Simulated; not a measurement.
# Ni7Sn4Mn4, r2SCAN: a self-consistent calculation at fixed positions

Program: an electronic-structure code (development build), plane waves with its own PAW datasets. The system is an isolated atom, molecule or cluster in a periodic box.

## Input

Lengths are in Å, energies in eV and positions fractional. Keys for the starting density, mixing and convergence are left out.

```yaml
crystal:
  lattice:
    - [14.05628, 0.0, 0.0]
    - [0.0, 14.019283, 0.0]
    - [0.0, 0.0, 14.168552]
  atoms:
    - { symbol: Ni, position: [0.500536768, 0.499602159, 0.500195625] }
    - { symbol: Sn, position: [0.625646119, 0.411213315, 0.608434917] }
    - { symbol: Ni, position: [0.49068082, 0.479764744, 0.712445034] }
    - { symbol: Sn, position: [0.364634068, 0.569320604, 0.607643552] }
    - { symbol: Ni, position: [0.554771364, 0.290616693, 0.488112641] }
    - { symbol: Sn, position: [0.4256209, 0.376200885, 0.382786434] }
    - { symbol: Ni, position: [0.289851772, 0.443704441, 0.486665737] }
    - { symbol: Mn, position: [0.417656903, 0.359662158, 0.593116141] }
    - { symbol: Ni, position: [0.710148228, 0.5500774, 0.516557507] }
    - { symbol: Sn, position: [0.583840147, 0.636872049, 0.406879145] }
    - { symbol: Ni, position: [0.447395916, 0.709383307, 0.512394967] }
    - { symbol: Mn, position: [0.572279645, 0.619907329, 0.622433456] }
    - { symbol: Ni, position: [0.509762184, 0.514340163, 0.287554966] }
    - { symbol: Mn, position: [0.640258401, 0.42664348, 0.394202881] }
    - { symbol: Mn, position: [0.374346302, 0.584560121, 0.392630389] }
kpoints:
  mp_grid: { grid: [1, 1, 1], shift: [0.0, 0.0, 0.0] }
magnetization:
  spin_polarized: false
scf:
  occupations: { method: fermi_dirac }
  lower_state_search: "off"
hamiltonian:
  pseudopotentials: { kind: paw }
  xc: r2scan
basis:
  ecutwfc: 500
```

## Result

- Free energy: -80656.4019 eV per cell, -5377.0935 eV per atom (its zero depends on the PAW datasets)
- Energy extrapolated to zero smearing: -80656.0186 eV per cell
- Valence electrons: 242
- k-points at the start of the run: 1
- Spin: not polarised

Electrons near each atom are the smooth valence density's integral over a sphere (radii in Å: Ni 1.38, Sn 1.40, Mn 1.40). The spheres may overlap, only waves up to 11 Å⁻¹ are summed, and the values aren't ionic charges.

| Atom | Electrons |
|---|---|
| Ni 1 | 17.75 |
| Sn 2 | 12.27 |
| Ni 3 | 17.35 |
| Sn 4 | 12.24 |
| Ni 5 | 17.34 |
| Sn 6 | 12.27 |
| Ni 7 | 17.32 |
| Mn 8 | 14.10 |
| Ni 9 | 17.31 |
| Sn 10 | 12.25 |
| Ni 11 | 17.30 |
| Mn 12 | 14.08 |
| Ni 13 | 17.31 |
| Mn 14 | 14.05 |
| Mn 15 | 14.07 |

Long-wave Fourier components of the smooth valence density, as its integral over the cell times exp(-iG·r), in electrons:

| h k l | d, Å | Re | Im |
|---|---|---|---|
| 0 0 1 | 14.169 | -185 | 0.97 |
| 1 0 0 | 14.056 | -184 | 0.57 |
| 0 1 0 | 14.019 | -184 | -2.44 |
| 1 0 1 | 9.979 | 134 | -1.41 |
| 1 0 -1 | 9.979 | 135 | 0.77 |
| 0 1 1 | 9.966 | 135 | 1.44 |
| 0 1 -1 | 9.966 | 134 | 2.51 |
| 1 1 0 | 9.926 | 135 | 0.78 |
| 1 -1 0 | 9.926 | 135 | -2.03 |
| 1 1 1 | 8.130 | -92.2 | -0.86 |
| 1 1 -1 | 8.130 | -91.8 | -0.35 |
| 1 -1 1 | 8.130 | -90.2 | 2.98 |
| 1 -1 -1 | 8.130 | -93.2 | -0.09 |
| 0 0 2 | 7.084 | 77.5 | -0.95 |

This state isn't known to be the ground state.
